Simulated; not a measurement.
# K2LiCoF6, PBE +U: a self-consistent calculation at fixed positions

Program: an electronic-structure code (development build), plane waves with its own PAW datasets. The cell is a known structure type with other elements put in, at an estimated volume. It was generated, and needn't be a real material.

## Input

Lengths are in Å, energies in eV and positions fractional. Keys for the starting density, mixing and convergence are left out.

```yaml
crystal:
  lattice:
    - [0.0, 3.9262441, 3.9262441]
    - [3.9262441, 0.0, 3.9262441]
    - [3.9262441, 3.9262441, 0.0]
  atoms:
    - { symbol: K, position: [0.25, 0.25, 0.25] }
    - { symbol: K, position: [0.75, 0.75, 0.75] }
    - { symbol: Li, position: [0.5, 0.5, 0.5] }
    - { symbol: Co, position: [0.0, 0.0, 0.0] }
    - { symbol: F, position: [0.7689, 0.2311, 0.2311] }
    - { symbol: F, position: [0.2311, 0.7689, 0.2311] }
    - { symbol: F, position: [0.2311, 0.7689, 0.7689] }
    - { symbol: F, position: [0.7689, 0.2311, 0.7689] }
    - { symbol: F, position: [0.2311, 0.2311, 0.7689] }
    - { symbol: F, position: [0.7689, 0.7689, 0.2311] }
kpoints:
  mp_grid: { grid: [4, 4, 4], shift: [0.0, 0.0, 0.0] }
magnetization:
  spin_polarized: true
scf:
  occupations: { method: fermi_dirac }
hamiltonian:
  pseudopotentials: { kind: paw }
  xc: pbe
  hubbard:
    projectors: all-electron-ortho-atomic
    sites: [{ species: Co, l: d, u: 1.87, j: 0.87 }]
    double_counting: amf
basis:
  ecutwfc: 420
```

## Result

- Free energy: -13265.5292 eV per cell, -1326.5529 eV per atom (its zero depends on the PAW datasets)
- Energy extrapolated to zero smearing: -13265.5292 eV per cell
- Valence electrons: 80
- k-points at the start of the run: 36 (the crystal's symmetry wasn't imposed)
- Spin: collinear, with every site's spin moment under 0.01 μB

Electrons near each atom are the smooth valence density's integral over a sphere (radii in Å: K 1.40, Li 1.40, Co 1.39, F 0.96). The spheres may overlap, only waves up to 11 Å⁻¹ are summed, and the values aren't ionic charges.

| Atom | Electrons |
|---|---|
| K 1 | 7.86 |
| K 2 | 7.86 |
| Li 3 | 2.97 |
| Co 4 | 18.59 |
| F 5 | 6.75 |
| F 6 | 6.75 |
| F 7 | 6.75 |
| F 8 | 6.75 |
| F 9 | 6.75 |
| F 10 | 6.75 |

Eigenvalues of the Hubbard occupation matrices (spin up; spin down):

- Co 4 3d: 0.27 0.27 1.00 1.00 1.00; 0.27 0.27 1.00 1.00 1.00

Long-wave Fourier components of the smooth valence density, as its integral over the cell times exp(-iG·r), in electrons:

| h k l | d, Å | Re | Im |
|---|---|---|---|
| 0 0 1 | 4.534 | 16.7 | 0.00 |
| 0 1 0 | 4.534 | 16.7 | 0.00 |
| 1 0 0 | 4.534 | 16.7 | 0.00 |
| 1 1 1 | 4.534 | 16.7 | 0.00 |
| 0 1 1 | 3.926 | 16.0 | 0.00 |
| 1 0 1 | 3.926 | 16.0 | 0.00 |
| 1 1 0 | 3.926 | 16.0 | 0.00 |
| 0 1 -1 | 2.776 | 13.0 | 0.00 |
| 1 0 -1 | 2.776 | 13.0 | 0.00 |
| 1 1 2 | 2.776 | 13.0 | 0.00 |
| 1 2 1 | 2.776 | 13.0 | 0.00 |
| 1 -1 0 | 2.776 | 13.0 | 0.00 |
| 2 1 1 | 2.776 | 13.0 | 0.00 |
| 0 1 2 | 2.368 | 8.13 | 0.00 |

This state isn't known to be the ground state.
